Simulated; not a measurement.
# In4Mn4S4, r2SCAN: a self-consistent calculation at fixed positions

Program: an electronic-structure code (development build), plane waves with its own PAW datasets. The cell is a known structure type with other elements put in, at an estimated volume. It was generated, and needn't be a real material.

## Input

Lengths are in Å, energies in eV and positions fractional. Keys for the starting density, mixing and convergence are left out.

```yaml
crystal:
  lattice:
    - [3.73833805, 3.73833805, 0.0]
    - [0.0, 3.73833805, 8.28440494]
    - [3.73833805, 0.0, 8.28440494]
  atoms:
    - { symbol: In, position: [0.0, 0.0, 0.0] }
    - { symbol: In, position: [0.5, 0.5, 0.5] }
    - { symbol: In, position: [0.0, 0.5, 0.5] }
    - { symbol: In, position: [0.5, 0.0, 0.0] }
    - { symbol: Mn, position: [0.1115, 0.3885, 0.8885], spin: 4.5 }
    - { symbol: Mn, position: [0.6115, 0.8885, 0.3885], spin: 4.5 }
    - { symbol: Mn, position: [0.3885, 0.6115, 0.1115], spin: 4.5 }
    - { symbol: Mn, position: [0.8885, 0.1115, 0.6115], spin: 4.5 }
    - { symbol: S, position: [0.439, 0.061, 0.561] }
    - { symbol: S, position: [0.939, 0.561, 0.061] }
    - { symbol: S, position: [0.061, 0.939, 0.439] }
    - { symbol: S, position: [0.561, 0.439, 0.939] }
kpoints:
  mp_grid: { grid: [4, 4, 4], shift: [0.0, 0.0, 0.0] }
magnetization:
  spin_polarized: true
scf:
  occupations: { method: methfessel_paxton, width: 0.1119 }
hamiltonian:
  pseudopotentials: { kind: paw }
  xc: r2scan
basis:
  ecutwfc: 500
```

## Result

- Free energy: -41686.9570 eV per cell, -3473.9131 eV per atom (its zero depends on the PAW datasets)
- Energy extrapolated to zero smearing: -41686.9548 eV per cell
- Valence electrons: 136
- k-points at the start of the run: 36 (the crystal's symmetry wasn't imposed)
- Spin: collinear
- Total spin moment of the cell: about 0.0 μB

Electrons near each atom are the smooth valence density's integral over a sphere (radii in Å: In 1.40, Mn 1.40, S 1.32). The spheres may overlap, only waves up to 11 Å⁻¹ are summed, and the values aren't ionic charges. The spin moments are the program's own, from other spheres that don't overlap.

| Atom | Electrons | Spin moment, μB |
|---|---|---|
| In 1 | 11.80 | 0.00 |
| In 2 | 11.80 | 0.00 |
| In 3 | 11.80 | 0.00 |
| In 4 | 11.80 | 0.00 |
| Mn 5 | 13.82 | -4.26 |
| Mn 6 | 13.82 | -4.26 |
| Mn 7 | 13.82 | 4.26 |
| Mn 8 | 13.82 | 4.26 |
| S 9 | 5.19 | 0.08 |
| S 10 | 5.19 | 0.08 |
| S 11 | 5.19 | -0.07 |
| S 12 | 5.19 | -0.07 |

Long-wave Fourier components of the smooth valence density, as its integral over the cell times exp(-iG·r), in electrons:

| h k l | d, Å | Re | Im |
|---|---|---|---|
| 0 1 1 | 8.284 | 22.4 | 0.00 |
| 0 2 2 | 4.142 | -6.83 | 0.00 |
| 1 -1 0 | 3.408 | 0.00 | 34.6 |
| 1 0 -1 | 3.408 | 0.00 | -34.6 |
| 1 2 1 | 3.408 | 0.00 | 34.6 |
| 1 1 2 | 3.408 | 0.00 | -34.6 |
| 1 -2 -1 | 2.775 | 0.00 | -3.77 |
| 1 3 2 | 2.775 | 0.00 | -3.77 |
| 1 -1 -2 | 2.775 | 0.00 | 3.77 |
| 1 2 3 | 2.775 | 0.00 | 3.77 |
| 0 3 3 | 2.761 | 53.0 | 0.00 |
| 0 1 -1 | 2.643 | -19.4 | 0.00 |
| 2 1 1 | 2.643 | -19.4 | 0.00 |
| 0 2 0 | 2.518 | 36.5 | 0.00 |

This state isn't known to be the ground state.
